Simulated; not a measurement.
# Ge2Li2, r2SCAN: a self-consistent calculation at fixed positions

Program: an electronic-structure code (development build), plane waves with its own PAW datasets. The cell is a known structure type with other elements put in, then strained and with its atoms displaced. It was generated, and needn't be a real material.

## Input

Lengths are in Å, energies in eV and positions fractional. Keys for the starting density, mixing and convergence are left out.

```yaml
crystal:
  lattice:
    - [-0.169139, 3.009541, 3.047511]
    - [3.054085, -0.183845, 3.062217]
    - [2.997912, 2.968074, -0.127672]
  atoms:
    - { symbol: Ge, position: [0.989765, 0.988397, 0.001769] }
    - { symbol: Ge, position: [0.267726, 0.27342, 0.227038] }
    - { symbol: Li, position: [0.537524, 0.564422, 0.444747] }
    - { symbol: Li, position: [0.746049, 0.794649, 0.769683] }
kpoints:
  mp_grid: { grid: [5, 5, 5], shift: [0.0, 0.0, 0.0] }
magnetization:
  spin_polarized: false
scf:
  occupations: { method: tetrahedron }
  lower_state_search: "off"
hamiltonian:
  pseudopotentials: { kind: paw }
  xc: r2scan
basis:
  ecutwfc: 500
```

## Result

- Free energy: -9015.9699 eV per cell, -2253.9925 eV per atom (its zero depends on the PAW datasets)
- Valence electrons: 34
- k-points at the start of the run: 63
- Spin: not polarised

Electrons near each atom are the smooth valence density's integral over a sphere (radii in Å: Ge 1.40, Li 1.40). The spheres may overlap, only waves up to 11 Å⁻¹ are summed, and the values aren't ionic charges.

| Atom | Electrons |
|---|---|
| Ge 1 | 13.02 |
| Ge 2 | 12.99 |
| Li 3 | 2.90 |
| Li 4 | 2.93 |

Long-wave Fourier components of the smooth valence density, as the integral over the cell of the density times exp(-iG·r), in electrons:

| h k l | d, Å | Re | Im |
|---|---|---|---|
| 0 1 0 | 3.680 | 7.84 | -7.04 |
| 1 0 0 | 3.655 | 7.46 | -7.41 |
| 0 0 1 | 3.590 | 10.5 | -9.33 |
| 1 1 1 | 3.398 | 8.82 | 10.4 |
| 1 1 0 | 3.115 | -0.08 | 3.27 |
| 0 1 1 | 3.103 | 0.14 | 1.32 |
| 1 0 1 | 3.072 | -0.01 | 0.64 |
| 1 -1 0 | 2.268 | 19.1 | 0.96 |
| 1 0 -1 | 2.242 | 18.5 | -2.04 |
| 0 1 -1 | 2.241 | 18.2 | -2.93 |
| 1 2 1 | 2.157 | 17.4 | -2.39 |
| 2 1 1 | 2.136 | 17.7 | -1.57 |
| 1 1 2 | 2.107 | 17.9 | 0.45 |
| 1 -1 -1 | 1.921 | 7.00 | 5.95 |

This state isn't known to be the ground state.
